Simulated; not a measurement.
# N8Cd4Ga4, r2SCAN: a self-consistent calculation at fixed positions

Program: an electronic-structure code (development build), plane waves with its own PAW datasets. The cell is a known structure type with other elements put in, then strained and with its atoms displaced. It was generated, and needn't be a real material.

## Input

Lengths are in Å, energies in eV and positions fractional. Keys for the starting density, mixing and convergence are left out.

```yaml
crystal:
  lattice:
    - [5.751094, -0.021318, 0.063321]
    - [-0.025176, 6.757646, 0.04308]
    - [0.060302, 0.03474, 5.457956]
  atoms:
    - { symbol: "N", position: [0.105554, 0.095241, 0.360463] }
    - { symbol: "N", position: [0.933865, 0.86926, 0.850695] }
    - { symbol: "N", position: [0.433508, 0.594516, 0.850951] }
    - { symbol: "N", position: [0.550428, 0.377766, 0.356306] }
    - { symbol: Cd, position: [0.097784, 0.626168, 0.005973] }
    - { symbol: Cd, position: [0.954087, 0.3668, 0.511851] }
    - { symbol: Cd, position: [0.411494, 0.094471, 0.465019] }
    - { symbol: Cd, position: [0.578622, 0.887602, 0.010938] }
    - { symbol: Ga, position: [0.093862, 0.107857, 0.994949] }
    - { symbol: Ga, position: [0.901349, 0.892158, 0.477592] }
    - { symbol: Ga, position: [0.399612, 0.598291, 0.499695] }
    - { symbol: Ga, position: [0.547142, 0.367145, 0.037367] }
    - { symbol: "N", position: [0.101161, 0.670899, 0.397876] }
    - { symbol: "N", position: [0.881606, 0.343306, 0.875566] }
    - { symbol: "N", position: [0.404634, 0.121567, 0.89088] }
    - { symbol: "N", position: [0.594108, 0.844452, 0.352238] }
kpoints:
  mp_grid: { grid: [3, 3, 4], shift: [0.5, 0.0, 0.0] }
magnetization:
  spin_polarized: false
scf:
  occupations: { method: methfessel_paxton, width: 0.0106 }
  lower_state_search: "off"
hamiltonian:
  pseudopotentials: { kind: paw }
  xc: r2scan
basis:
  ecutwfc: 500
```

## Result

- Free energy: -51304.6424 eV per cell, -3206.5401 eV per atom (its zero depends on the PAW datasets)
- Energy extrapolated to zero smearing: -51304.6423 eV per cell
- Valence electrons: 172
- k-points at the start of the run: 19
- Spin: not polarised

Electrons near each atom are the smooth valence density's integral over a sphere (radii in Å: N 1.02, Cd 1.40, Ga 1.40). The spheres may overlap, only waves up to 11 Å⁻¹ are summed, and the values aren't ionic charges.

| Atom | Electrons |
|---|---|
| N 1 | 5.05 |
| N 2 | 4.80 |
| N 3 | 4.85 |
| N 4 | 5.01 |
| Cd 5 | 19.05 |
| Cd 6 | 18.95 |
| Cd 7 | 19.40 |
| Cd 8 | 19.40 |
| Ga 9 | 12.69 |
| Ga 10 | 12.84 |
| Ga 11 | 12.87 |
| Ga 12 | 13.01 |
| N 13 | 4.88 |
| N 14 | 4.73 |
| N 15 | 4.93 |
| N 16 | 4.99 |

Long-wave Fourier components of the smooth valence density, as its integral over the cell times exp(-iG·r), in electrons:

| h k l | d, Å | Re | Im |
|---|---|---|---|
| 0 1 0 | 6.757 | 5.75 | 0.19 |
| 1 0 0 | 5.750 | -1.84 | -10.2 |
| 0 0 1 | 5.457 | 0.21 | -8.22 |
| 1 -1 0 | 4.396 | -9.84 | 3.77 |
| 1 1 0 | 4.363 | -12.1 | 4.38 |
| 0 1 1 | 4.272 | 0.85 | 8.01 |
| 0 1 -1 | 4.219 | 0.41 | 17.0 |
| 1 0 1 | 4.003 | -6.04 | 8.13 |
| 1 0 -1 | 3.915 | -3.36 | -6.18 |
| 1 1 1 | 3.450 | 5.53 | 11.4 |
| 1 -1 1 | 3.438 | -6.28 | -1.39 |
| 1 -1 -1 | 3.409 | 4.07 | 1.86 |
| 0 2 0 | 3.378 | 10.1 | 1.78 |
| 1 1 -1 | 3.366 | -1.74 | 6.27 |

This state isn't known to be the ground state.
